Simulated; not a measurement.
# Lu2Pt2S2, a composed functional: a self-consistent calculation at fixed positions

Program: an electronic-structure code (development build), plane waves with its own PAW datasets. The cell is a known structure type with other elements put in, at an estimated volume. It was generated, and needn't be a real material.

## Input

Lengths are in Å, energies in eV and positions fractional. Keys for the starting density, mixing and convergence are left out.

```yaml
crystal:
  lattice:
    - [4.054272, 0.0, 0.0]
    - [0.0, 4.054272, 0.0]
    - [0.0, 0.0, 7.052843]
  atoms:
    - { symbol: Lu, position: [0.0, 0.5, 0.2] }
    - { symbol: Lu, position: [0.5, 0.0, 0.8] }
    - { symbol: Pt, position: [0.0, 0.0, 0.0] }
    - { symbol: Pt, position: [0.5, 0.5, 0.0] }
    - { symbol: S, position: [0.0, 0.5, 0.638] }
    - { symbol: S, position: [0.5, 0.0, 0.362] }
kpoints:
  mp_grid: { grid: [5, 5, 3], shift: [0.0, 0.0, 0.0] }
magnetization:
  spin_polarized: false
scf:
  occupations: { method: fermi_dirac }
  lower_state_search: "off"
hamiltonian:
  pseudopotentials: { kind: paw }
  xc: { exchange: { pbe: 0.54, slater: 0.46 }, correlation: pbe }
total_charge: -1
basis:
  ecutwfc: 420
```

## Result

- Free energy: -55621.2336 eV per cell, -9270.2056 eV per atom (its zero depends on the PAW datasets)
- Energy extrapolated to zero smearing: -55621.2021 eV per cell
- Valence electrons: 99
- k-points at the start of the run: 12
- Spin: not polarised

Electrons near each atom are the smooth valence density's integral over a sphere (radii in Å: Lu 1.40, Pt 1.40, S 1.32). The spheres may overlap, only waves up to 11 Å⁻¹ are summed, and the values aren't ionic charges.

| Atom | Electrons |
|---|---|
| Lu 1 | 23.58 |
| Lu 2 | 23.58 |
| Pt 3 | 17.58 |
| Pt 4 | 17.58 |
| S 5 | 5.22 |
| S 6 | 5.22 |

Long-wave Fourier components of the smooth valence density, as its integral over the cell times exp(-iG·r), in electrons:

| h k l | d, Å | Re | Im |
|---|---|---|---|
| 0 0 1 | 7.053 | 40.1 | 0.00 |
| 0 0 2 | 3.526 | -6.54 | 0.00 |
| 0 1 1 | 3.515 | 0.00 | 30.5 |
| 0 1 -1 | 3.515 | 0.00 | -30.5 |
| 1 0 1 | 3.515 | 0.00 | -30.5 |
| 1 0 -1 | 3.515 | 0.00 | 30.5 |
| 1 1 0 | 2.867 | -17.4 | 0.00 |
| 1 -1 0 | 2.867 | -17.4 | 0.00 |
| 0 1 2 | 2.661 | 0.00 | 23.0 |
| 0 1 -2 | 2.661 | 0.00 | -23.0 |
| 1 0 2 | 2.661 | 0.00 | -23.0 |
| 1 0 -2 | 2.661 | 0.00 | 23.0 |
| 1 1 1 | 2.656 | 11.9 | 0.00 |
| 1 1 -1 | 2.656 | 11.9 | 0.00 |

This state isn't known to be the ground state.
